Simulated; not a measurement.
# Be2Se2, Hartree-Fock: a self-consistent calculation at fixed positions

Program: an electronic-structure code (development build), plane waves with its own PAW datasets. The cell is strained, with displaced atoms. It was generated, and needn't be a real material.

## Input

Lengths are in Å, energies in eV and positions fractional. Keys for the starting density, mixing and convergence are left out.

```yaml
crystal:
  lattice:
    - [-2.569984, 5.13378, 2.610909]
    - [2.582671, 0.025925, 2.571746]
    - [2.60954, 2.58714, -0.000944]
  atoms:
    - { symbol: Be, position: [0.014176, 0.969306, 0.01516] }
    - { symbol: Be, position: [0.499677, 0.501147, 0.987422] }
    - { symbol: Se, position: [0.103572, 0.36346, 0.260616] }
    - { symbol: Se, position: [0.61709, 0.860485, 0.245785] }
kpoints:
  mp_grid: { grid: [2, 4, 4], shift: [0, 0, 0] }
magnetization:
  spin_polarized: false
scf:
  occupations: { method: gaussian, width: 0.2544 }
hamiltonian:
  pseudopotentials: { kind: paw }
  xc: hf
basis:
  ecutwfc: 420
```

## Result

The hybrid ran on the mesh above. Its free energy and density were then corrected to a 3×6×6 mesh, by adding the change that a PBE run showed between the two meshes.

- Free energy: -11043.7378 eV per cell, -2760.9345 eV per atom (its zero depends on the PAW datasets)
- Valence electrons: 36
- k-points at the start of the run: 20
- Spin: not polarised

Electrons near each atom are the smooth valence density's integral over a sphere (radii in Å: Be 1.31, Se 1.40). The spheres may overlap, only waves up to 11 Å⁻¹ are summed, and the values aren't ionic charges.

| Atom | Electrons |
|---|---|
| Be 1 | 2.20 |
| Be 2 | 2.04 |
| Se 3 | 15.35 |
| Se 4 | 15.30 |

Long-wave Fourier components of the smooth valence density, as its integral over the cell times exp(-iG·r), in electrons:

| h k l | d, Å | Re | Im |
|---|---|---|---|
| 1 0 0 | 5.967 | 0.75 | 0.83 |
| 0 1 1 | 3.130 | 0.84 | 0.95 |
| 1 0 1 | 3.111 | -0.06 | -0.08 |
| 0 1 0 | 3.097 | -0.19 | 0.25 |
| 0 0 1 | 2.994 | 0.60 | -21.9 |
| 1 1 1 | 2.993 | -2.31 | 21.7 |
| 2 0 0 | 2.983 | 5.01 | -21.5 |
| 1 -1 0 | 2.953 | 0.75 | 21.5 |
| 1 -1 -1 | 2.593 | -19.0 | -0.70 |
| 1 1 0 | 2.582 | -18.7 | -3.36 |
| 2 0 1 | 2.570 | -18.7 | -3.28 |
| 1 0 -1 | 2.385 | -1.23 | 1.07 |
| 2 1 1 | 2.375 | -0.41 | 0.27 |
| 2 -1 0 | 2.349 | -1.32 | 1.01 |

This state isn't known to be the ground state.
